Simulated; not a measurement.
# Rb3OAu, a composed functional: a self-consistent calculation at fixed positions

Program: an electronic-structure code (development build), plane waves with its own PAW datasets. The cell is a crystal's, with a point defect. It was generated, and needn't be a real material.

## Input

Lengths are in Å, energies in eV and positions fractional. Keys for the starting density, mixing and convergence are left out.

```yaml
crystal:
  lattice:
    - [5.531375, 0.033607, -0.055672]
    - [0.033607, 5.435901, 0.038503]
    - [-0.055672, 0.038503, 5.600453]
  atoms:
    - { symbol: Rb, position: [0.526699, 0.478314, 0.969929] }
    - { symbol: Rb, position: [0.016196, 0.470763, 0.507295] }
    - { symbol: Rb, position: [0.499074, 0.015738, 0.526983] }
    - { symbol: O, position: [0.013444, 0.015466, 0.015002] }
    - { symbol: Au, position: [0.522721, 0.524665, 0.482931] }
kpoints:
  mp_grid: { grid: [3, 4, 3], shift: [0.0, 0.5, 0.5] }
magnetization:
  spin_polarized: false
scf:
  occupations: { method: gaussian, width: 0.0623 }
  lower_state_search: "off"
hamiltonian:
  pseudopotentials: { kind: paw }
  xc: { exchange: { rpw86: 0.88, pbe: 0.12 }, correlation: pbe }
basis:
  ecutwfc: 420
```

## Result

- Free energy: -23686.8431 eV per cell, -4737.3686 eV per atom (its zero depends on the PAW datasets)
- Energy extrapolated to zero smearing: -23686.8431 eV per cell
- Valence electrons: 52
- k-points at the start of the run: 18
- Spin: not polarised

Electrons near each atom are the smooth valence density's integral over a sphere (radii in Å: Rb 1.40, O 0.95, Au 1.40). The spheres may overlap, only waves up to 11 Å⁻¹ are summed, and the values aren't ionic charges.

| Atom | Electrons |
|---|---|
| Rb 1 | 7.55 |
| Rb 2 | 7.55 |
| Rb 3 | 7.58 |
| O 4 | 5.32 |
| Au 5 | 18.11 |

Long-wave Fourier components of the smooth valence density, as the integral over the cell of the density times exp(-iG·r), in electrons:

| h k l | d, Å | Re | Im |
|---|---|---|---|
| 0 0 1 | 5.599 | -17.3 | 0.41 |
| 1 0 0 | 5.530 | -17.1 | 2.24 |
| 0 1 0 | 5.435 | -16.9 | -0.87 |
| 1 0 -1 | 3.975 | 14.1 | -0.30 |
| 0 1 1 | 3.928 | 14.6 | -1.24 |
| 1 1 0 | 3.901 | 13.5 | -5.24 |
| 1 0 1 | 3.896 | 14.1 | -1.66 |
| 0 1 -1 | 3.873 | 13.5 | -2.54 |
| 1 -1 0 | 3.853 | 14.1 | -0.43 |
| 1 -1 -1 | 3.210 | 4.97 | -0.30 |
| 1 1 -1 | 3.207 | 6.60 | 4.41 |
| 1 1 1 | 3.195 | 5.58 | 0.77 |
| 1 -1 1 | 3.139 | 5.38 | -4.04 |
| 0 0 2 | 2.800 | 25.8 | 1.30 |

This state isn't known to be the ground state.
